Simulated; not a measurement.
# O6CoReSr2, PBE +U: a self-consistent calculation at fixed positions

Program: an electronic-structure code (development build), plane waves with its own PAW datasets. The cell is disordered. It was generated, and needn't be a real material.

## Input

Lengths are in Å, energies in eV and positions fractional. Keys for the starting density, mixing and convergence are left out.

```yaml
crystal:
  lattice:
    - [5.008162, 0.008741, 0.387044]
    - [0.039021, 5.407071, 0.022347]
    - [0.61106, -0.365942, 4.676462]
  atoms:
    - { symbol: O, position: [0.545787, 0.943889, 0.320478] }
    - { symbol: O, position: [0.82444, 0.557058, 0.559866] }
    - { symbol: O, position: [0.415411, 0.600678, 0.12655] }
    - { symbol: O, position: [0.018262, 0.732125, 0.189691] }
    - { symbol: Co, position: [0.777821, 0.788095, 0.919264] }
    - { symbol: Re, position: [0.312106, 0.856671, 0.82644] }
    - { symbol: Sr, position: [0.375461, 0.341611, 0.58082] }
    - { symbol: Sr, position: [0.947894, 0.243101, 0.159075] }
    - { symbol: O, position: [0.150289, 0.708331, 0.465822] }
    - { symbol: O, position: [0.854254, 0.187543, 0.675131] }
kpoints:
  mp_grid: { grid: [4, 4, 4], shift: [0.0, 0.5, 0.0] }
magnetization:
  spin_polarized: false
scf:
  occupations: { method: fermi_dirac }
hamiltonian:
  pseudopotentials: { kind: paw }
  xc: pbe
  hubbard:
    projectors: all-electron-ortho-atomic
    sites:
      - { species: Co, l: d, u: 4.56, j: 0.97 }
      - { species: Re, l: d, u: 3.17, j: 0.58 }
basis:
  ecutwfc: 420
```

## Result

- Free energy: -26467.4650 eV per cell, -2646.7465 eV per atom (its zero depends on the PAW datasets)
- Energy extrapolated to zero smearing: -26467.3539 eV per cell
- Valence electrons: 88
- k-points at the start of the run: 32
- Spin: not polarised

Electrons near each atom are the smooth valence density's integral over a sphere (radii in Å: O 0.95, Co 1.39, Re 1.40, Sr 1.40). The spheres may overlap, only waves up to 11 Å⁻¹ are summed, and the values aren't ionic charges.

| Atom | Electrons |
|---|---|
| O 1 | 5.50 |
| O 2 | 5.48 |
| O 3 | 5.50 |
| O 4 | 5.60 |
| Co 5 | 16.84 |
| Re 6 | 13.54 |
| Sr 7 | 8.26 |
| Sr 8 | 8.25 |
| O 9 | 5.53 |
| O 10 | 5.49 |

Eigenvalues of the Hubbard occupation matrices (for one spin):

- Co 5 3d: 0.39 0.63 0.88 0.95 0.98
- Re 6 5d: 0.34 0.35 0.62 0.75 0.83

Long-wave Fourier components of the smooth valence density, as its integral over the cell times exp(-iG·r), in electrons:

| h k l | d, Å | Re | Im |
|---|---|---|---|
| 0 1 0 | 5.391 | 3.23 | 23.1 |
| 1 0 0 | 4.915 | 4.14 | 4.35 |
| 0 0 1 | 4.617 | 6.74 | 6.97 |
| 1 0 1 | 3.776 | -0.07 | 4.41 |
| 1 1 0 | 3.678 | -2.60 | 0.39 |
| 0 1 -1 | 3.646 | 11.3 | 10.7 |
| 1 -1 0 | 3.588 | -2.22 | 3.02 |
| 0 1 1 | 3.382 | 4.86 | 19.0 |
| 1 -1 1 | 3.157 | 15.8 | 10.9 |
| 1 0 -1 | 3.065 | 3.64 | 8.78 |
| 1 1 1 | 3.032 | 1.26 | -4.68 |
| 1 1 -1 | 2.743 | -7.23 | -2.17 |
| 0 2 0 | 2.696 | -20.5 | 5.86 |
| 1 -1 -1 | 2.592 | 6.17 | 1.92 |

This state isn't known to be the ground state.
